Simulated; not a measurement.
# Cd4Y2, PBE: a self-consistent calculation at fixed positions

Program: an electronic-structure code (development build), plane waves with its own PAW datasets. The cell is disordered. It was generated, and needn't be a real material.

## Input

Lengths are in Å, energies in eV and positions fractional. Keys for the starting density, mixing and convergence are left out.

```yaml
crystal:
  lattice:
    - [5.377181, 0.164265, -0.330045]
    - [0.35979, 5.640132, -0.692757]
    - [-0.749249, 0.780045, 5.15649]
  atoms:
    - { symbol: Cd, position: [0.894017, 0.14123, 0.383242] }
    - { symbol: Cd, position: [0.260145, 0.428381, 0.318806] }
    - { symbol: Cd, position: [0.029096, 0.904182, 0.866018] }
    - { symbol: Cd, position: [0.792123, 0.701448, 0.214088] }
    - { symbol: "Y", position: [0.436203, 0.879776, 0.548533] }
    - { symbol: "Y", position: [0.63935, 0.342229, 0.835837] }
kpoints:
  mp_grid: { grid: [4, 3, 4], shift: [0.5, 0.5, 0.5] }
magnetization:
  spin_polarized: false
scf:
  occupations: { method: gaussian, width: 0.0351 }
  lower_state_search: "off"
hamiltonian:
  pseudopotentials: { kind: paw }
  xc: pbe
basis:
  ecutwfc: 420
```

## Result

- Free energy: -40714.3596 eV per cell, -6785.7266 eV per atom (its zero depends on the PAW datasets)
- Energy extrapolated to zero smearing: -40714.3574 eV per cell
- Valence electrons: 102
- k-points at the start of the run: 24
- Spin: not polarised

Electrons near each atom are the smooth valence density's integral over a sphere (radii in Å: Cd 1.40, Y 1.40). The spheres may overlap, only waves up to 11 Å⁻¹ are summed, and the values aren't ionic charges.

| Atom | Electrons |
|---|---|
| Cd 1 | 18.91 |
| Cd 2 | 18.82 |
| Cd 3 | 18.81 |
| Cd 4 | 18.88 |
| Y 5 | 8.92 |
| Y 6 | 8.88 |

Long-wave Fourier components of the smooth valence density, as the integral over the cell of the density times exp(-iG·r), in electrons:

| h k l | d, Å | Re | Im |
|---|---|---|---|
| 0 1 0 | 5.661 | 6.05 | 4.20 |
| 1 0 0 | 5.254 | 21.2 | 10.1 |
| 0 0 1 | 5.161 | -8.32 | -21.7 |
| 1 0 -1 | 4.117 | 0.89 | 11.9 |
| 1 1 0 | 4.073 | 12.2 | 11.5 |
| 0 1 1 | 3.891 | -3.35 | 32.4 |
| 0 1 -1 | 3.741 | 2.58 | -4.66 |
| 1 -1 0 | 3.661 | 23.3 | 5.66 |
| 1 1 -1 | 3.415 | -3.43 | -18.0 |
| 1 0 1 | 3.361 | 10.8 | 0.69 |
| 1 -1 -1 | 3.250 | -14.3 | -15.1 |
| 1 1 1 | 3.017 | 7.79 | 27.1 |
| 0 2 0 | 2.830 | -2.13 | 11.2 |
| 1 -1 1 | 2.778 | 31.0 | -37.5 |

This state isn't known to be the ground state.
